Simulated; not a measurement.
# Ca2Ni2Ge4, PBE: a self-consistent calculation at fixed positions

Program: an electronic-structure code (development build), plane waves with its own PAW datasets. The cell is a known structure type with other elements put in, at an estimated volume. It was generated, and needn't be a real material.

## Input

Lengths are in Å, energies in eV and positions fractional. Keys for the starting density, mixing and convergence are left out.

```yaml
crystal:
  lattice:
    - [4.018087, 0.0, 0.0]
    - [2.009044, -5.131236, 0.0]
    - [0.0, 0.0, -6.891092]
  atoms:
    - { symbol: Ca, position: [0.4421, 0.1158, 0.25] }
    - { symbol: Ca, position: [0.5579, 0.8842, 0.75] }
    - { symbol: Ni, position: [0.2814, 0.4372, 0.75] }
    - { symbol: Ni, position: [0.7186, 0.5628, 0.25] }
    - { symbol: Ge, position: [0.1608, 0.6784, 0.4432] }
    - { symbol: Ge, position: [0.8392, 0.3216, 0.9432] }
    - { symbol: Ge, position: [0.8392, 0.3216, 0.5568] }
    - { symbol: Ge, position: [0.1608, 0.6784, 0.0568] }
kpoints:
  mp_grid: { grid: [5, 4, 3], shift: [0.0, 0.5, 0.5] }
magnetization:
  spin_polarized: false
scf:
  occupations: { method: fermi_dirac }
  lower_state_search: "off"
hamiltonian:
  pseudopotentials: { kind: paw }
  xc: pbe
basis:
  ecutwfc: 420
```

## Result

- Free energy: -32496.9940 eV per cell, -4062.1243 eV per atom (its zero depends on the PAW datasets)
- Energy extrapolated to zero smearing: -32496.9574 eV per cell
- Valence electrons: 112
- k-points at the start of the run: 20
- Spin: not polarised

Electrons near each atom are the smooth valence density's integral over a sphere (radii in Å: Ca 1.40, Ni 1.38, Ge 1.40). The spheres may overlap, only waves up to 11 Å⁻¹ are summed, and the values aren't ionic charges.

| Atom | Electrons |
|---|---|
| Ca 1 | 8.55 |
| Ca 2 | 8.55 |
| Ni 3 | 17.95 |
| Ni 4 | 17.95 |
| Ge 5 | 13.07 |
| Ge 6 | 13.07 |
| Ge 7 | 13.07 |
| Ge 8 | 13.07 |

Long-wave Fourier components of the smooth valence density, as its integral over the cell times exp(-iG·r), in electrons:

| h k l | d, Å | Re | Im |
|---|---|---|---|
| 0 1 0 | 5.131 | -39.2 | 0.00 |
| 0 1 1 | 4.116 | 16.6 | 0.00 |
| 0 1 -1 | 4.116 | -16.6 | 0.00 |
| 1 0 0 | 3.741 | 4.83 | 0.00 |
| 1 1 0 | 3.741 | 4.84 | 0.00 |
| 0 0 2 | 3.446 | -10.1 | 0.00 |
| 1 0 1 | 3.288 | 11.6 | 0.00 |
| 1 0 -1 | 3.288 | -11.6 | 0.00 |
| 1 1 1 | 3.288 | -11.6 | 0.00 |
| 1 1 -1 | 3.288 | 11.6 | 0.00 |
| 0 1 2 | 2.861 | 4.27 | 0.00 |
| 0 1 -2 | 2.861 | 4.27 | 0.00 |
| 1 2 0 | 2.605 | -25.6 | 0.00 |
| 1 -1 0 | 2.605 | -25.6 | 0.00 |

This state isn't known to be the ground state.
